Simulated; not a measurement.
# CrSmO3, PBEsol with spin-orbit coupling: a self-consistent calculation at fixed positions

Program: an electronic-structure code (development build), plane waves with its own PAW datasets. The cell is strained, with displaced atoms. It was generated, and needn't be a real material.

## Input

Lengths are in Å, energies in eV and positions fractional. Keys for the starting density, mixing and convergence are left out.

```yaml
crystal:
  lattice:
    - [3.878759, -0.017089, -0.01803]
    - [-0.017089, 3.877727, -0.013553]
    - [-0.01803, -0.013553, 3.873516]
  atoms:
    - { symbol: Cr, position: [0.501989, 0.507159, 0.505831], spin: 3, spin_axis: [-0.00465, -0.0035, 0.99998] }
    - { symbol: Sm, position: [0.018104, 0.980367, 0.011092], spin: 5, spin_axis: [-0.00465, -0.0035, 0.99998] }
    - { symbol: O, position: [0.471188, 0.490414, 0.009227] }
    - { symbol: O, position: [0.993629, 0.517052, 0.522269] }
    - { symbol: O, position: [0.53703, 0.985001, 0.522354] }
kpoints:
  mp_grid: { grid: [5, 5, 5], shift: [0.5, 0.0, 0.5] }
magnetization:
  noncollinear: true
  spin_orbit: true
scf:
  occupations: { method: gaussian, width: 0.0193 }
hamiltonian:
  pseudopotentials: { kind: paw_fr }
  xc: pbesol
basis:
  ecutwfc: 420
```

## Result

- Free energy: -13190.1002 eV per cell, -2638.0200 eV per atom (its zero depends on the PAW datasets)
- Energy extrapolated to zero smearing: -13190.0988 eV per cell
- Valence electrons: 48
- k-points at the start of the run: 125
- Spin: spinor wavefunctions
- Total spin moment of the cell: about (-4.6, -4.6, 4.6) μB

Electrons near each atom are the smooth valence density's integral over a sphere (radii in Å: Cr 1.40, Sm 1.40, O 0.95). The spheres may overlap, only waves up to 11 Å⁻¹ are summed, and the values aren't ionic charges. The spin moments are the program's own, under a smooth weight round each atom that overlaps its neighbours', so an atom can show some of a neighbour's spin and they needn't add up to the total.

| Atom | Electrons | Spin moment (x, y, z), μB |
|---|---|---|
| Cr 1 | 14.53 | -1.23, -1.23, 1.29 |
| Sm 2 | 13.60 | -2.98, -2.97, 2.93 |
| O 3 | 5.69 | -0.15, -0.15, 0.16 |
| O 4 | 5.69 | -0.15, -0.15, 0.16 |
| O 5 | 5.69 | -0.15, -0.15, 0.16 |

Long-wave Fourier components of the smooth valence density, as its integral over the cell times exp(-iG·r), in electrons:

| h k l | d, Å | Re | Im |
|---|---|---|---|
| 1 0 0 | 3.878 | -4.89 | -0.62 |
| 0 1 0 | 3.877 | -5.10 | 2.53 |
| 0 0 1 | 3.873 | -4.97 | 0.78 |
| 1 -1 0 | 2.754 | 12.5 | -0.34 |
| 1 0 -1 | 2.754 | 12.7 | -2.32 |
| 0 1 -1 | 2.750 | 12.5 | 0.10 |
| 0 1 1 | 2.731 | 12.2 | -1.13 |
| 1 1 0 | 2.730 | 12.3 | 1.45 |
| 1 0 1 | 2.728 | 12.0 | -3.51 |
| 1 -1 -1 | 2.246 | 8.94 | -0.58 |
| 1 1 -1 | 2.244 | 9.06 | 1.96 |
| 1 -1 1 | 2.243 | 8.58 | -3.18 |
| 1 1 1 | 2.220 | 8.85 | -0.70 |
| 2 0 0 | 1.939 | 19.2 | -1.29 |

This state isn't known to be the ground state. An open f shell has many self-consistent states, and a run often ends in a higher one.
